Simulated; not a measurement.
# CeTi2Si2, PBE with spin-orbit coupling: a self-consistent calculation at fixed positions

Program: an electronic-structure code (development build), plane waves with its own PAW datasets. The cell is a known structure type with other elements put in, at an estimated volume. It was generated, and needn't be a real material.

## Input

Lengths are in Å, energies in eV and positions fractional. Keys for the starting density, mixing and convergence are left out.

```yaml
crystal:
  lattice:
    - [0.0, 4.188484, 0.0]
    - [4.188484, 0.0, 0.0]
    - [2.094242, 2.094242, -5.071832]
  atoms:
    - { symbol: Ce, position: [0.0, 0.0, 0.0], spin: 1, spin_axis: [0.35657, 0.35657, -0.86355] }
    - { symbol: Ti, position: [0.75, 0.25, 0.5], spin: 1, spin_axis: [0.35657, 0.35657, -0.86355] }
    - { symbol: Ti, position: [0.25, 0.75, 0.5], spin: 1, spin_axis: [0.35657, 0.35657, -0.86355] }
    - { symbol: Si, position: [0.37939, 0.37939, 0.24122] }
    - { symbol: Si, position: [0.62061, 0.62061, 0.75878] }
kpoints:
  mp_grid: { grid: [5, 5, 4], shift: [0.0, 0.0, 0.0] }
magnetization:
  noncollinear: true
  spin_orbit: true
scf:
  occupations: { method: fermi_dirac, width: 0.0755 }
hamiltonian:
  pseudopotentials: { kind: paw_fr }
  xc: pbe
basis:
  ecutwfc: 420
```

## Result

- Free energy: -12855.1620 eV per cell, -2571.0324 eV per atom (its zero depends on the PAW datasets)
- Energy extrapolated to zero smearing: -12855.0850 eV per cell
- Valence electrons: 44
- k-points at the start of the run: 33
- Spin: spinor wavefunctions, with every site's spin moment under 0.01 μB

Electrons near each atom are the smooth valence density's integral over a sphere (radii in Å: Ce 1.40, Ti 1.40, Si 1.40). The spheres may overlap, only waves up to 11 Å⁻¹ are summed, and the values aren't ionic charges.

| Atom | Electrons |
|---|---|
| Ce 1 | 9.36 |
| Ti 2 | 11.20 |
| Ti 3 | 11.20 |
| Si 4 | 3.76 |
| Si 5 | 3.76 |

Long-wave Fourier components of the smooth valence density, as its integral over the cell times exp(-iG·r), in electrons:

| h k l | d, Å | Re | Im |
|---|---|---|---|
| 0 0 1 | 5.072 | -11.2 | 0.00 |
| 0 1 0 | 3.871 | 3.72 | 0.00 |
| 0 1 1 | 3.871 | 3.72 | 0.00 |
| 1 0 0 | 3.871 | 3.72 | 0.00 |
| 1 0 1 | 3.871 | 3.72 | 0.00 |
| 1 1 1 | 2.962 | -7.86 | 0.00 |
| 1 -1 0 | 2.962 | -7.86 | 0.00 |
| 0 1 2 | 2.631 | 4.49 | 0.00 |
| 0 1 -1 | 2.631 | 4.50 | 0.00 |
| 1 0 2 | 2.631 | 4.49 | 0.00 |
| 1 0 -1 | 2.631 | 4.50 | 0.00 |
| 1 1 0 | 2.558 | 15.9 | 0.00 |
| 1 1 2 | 2.558 | 15.9 | 0.00 |
| 1 -1 1 | 2.558 | 15.9 | 0.00 |

This state isn't known to be the ground state. An open f shell has many self-consistent states, and a run often ends in a higher one.
